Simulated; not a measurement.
# Mn2V2As2, a composed functional: a self-consistent calculation at fixed positions

Program: an electronic-structure code (development build), plane waves with its own PAW datasets. The cell matches entry 1008988 of the Crystallography Open Database, at 1.044 times its volume per atom.

## Input

Lengths are in Å, energies in eV and positions fractional. Keys for the starting density, mixing and convergence are left out.

```yaml
crystal:
  lattice:
    - [3.776115, 0.0, 0.0]
    - [0.0, 3.776115, 0.0]
    - [0.0, 0.0, 6.577257]
  atoms:
    - { symbol: Mn, position: [0.0, 0.5, 0.351] }
    - { symbol: Mn, position: [0.5, 0.0, 0.649] }
    - { symbol: V, position: [0.0, 0.0, 0.0] }
    - { symbol: V, position: [0.5, 0.5, 0.0] }
    - { symbol: As, position: [0.0, 0.5, 0.727] }
    - { symbol: As, position: [0.5, 0.0, 0.273] }
kpoints:
  mp_grid: { grid: [3, 3, 2], shift: [0, 0, 0] }
magnetization:
  spin_polarized: false
scf:
  occupations: { method: fermi_dirac }
hamiltonian:
  pseudopotentials: { kind: paw }
  xc:
    exchange: pbe
    correlation: pbe
    exx: { coeff: 0.144, omega: 0.273 }
basis:
  ecutwfc: 420
```

## Result

The hybrid ran on the mesh above. Its free energy and density were then corrected to a 5×5×3 mesh, by adding the change that a PBE run showed between the two meshes.

- Free energy: -23330.9593 eV per cell, -3888.4932 eV per atom (its zero depends on the PAW datasets)
- Valence electrons: 86
- k-points at the start of the run: 6
- Spin: not polarised

Electrons near each atom are the smooth valence density's integral over a sphere (radii in Å: Mn 1.40, V 1.40, As 1.40). The spheres may overlap, only waves up to 11 Å⁻¹ are summed, and the values aren't ionic charges.

| Atom | Electrons |
|---|---|
| Mn 1 | 14.30 |
| Mn 2 | 14.30 |
| V 3 | 12.28 |
| V 4 | 12.28 |
| As 5 | 14.31 |
| As 6 | 14.31 |

Long-wave Fourier components of the smooth valence density, as its integral over the cell times exp(-iG·r), in electrons:

| h k l | d, Å | Re | Im |
|---|---|---|---|
| 0 0 1 | 6.577 | 3.12 | 0.00 |
| 0 0 2 | 3.289 | -9.14 | 0.00 |
| 0 1 1 | 3.275 | 0.00 | -3.29 |
| 0 1 -1 | 3.275 | 0.00 | 3.29 |
| 1 0 1 | 3.275 | 0.00 | 3.29 |
| 1 0 -1 | 3.275 | 0.00 | -3.29 |
| 1 1 0 | 2.670 | -22.6 | 0.00 |
| 1 -1 0 | 2.670 | -22.6 | 0.00 |
| 0 1 2 | 2.480 | 0.00 | -12.3 |
| 0 1 -2 | 2.480 | 0.00 | 12.3 |
| 1 0 2 | 2.480 | 0.00 | 12.3 |
| 1 0 -2 | 2.480 | 0.00 | -12.3 |
| 1 1 1 | 2.474 | 27.3 | 0.00 |
| 1 1 -1 | 2.474 | 27.3 | 0.00 |

This state isn't known to be the ground state.
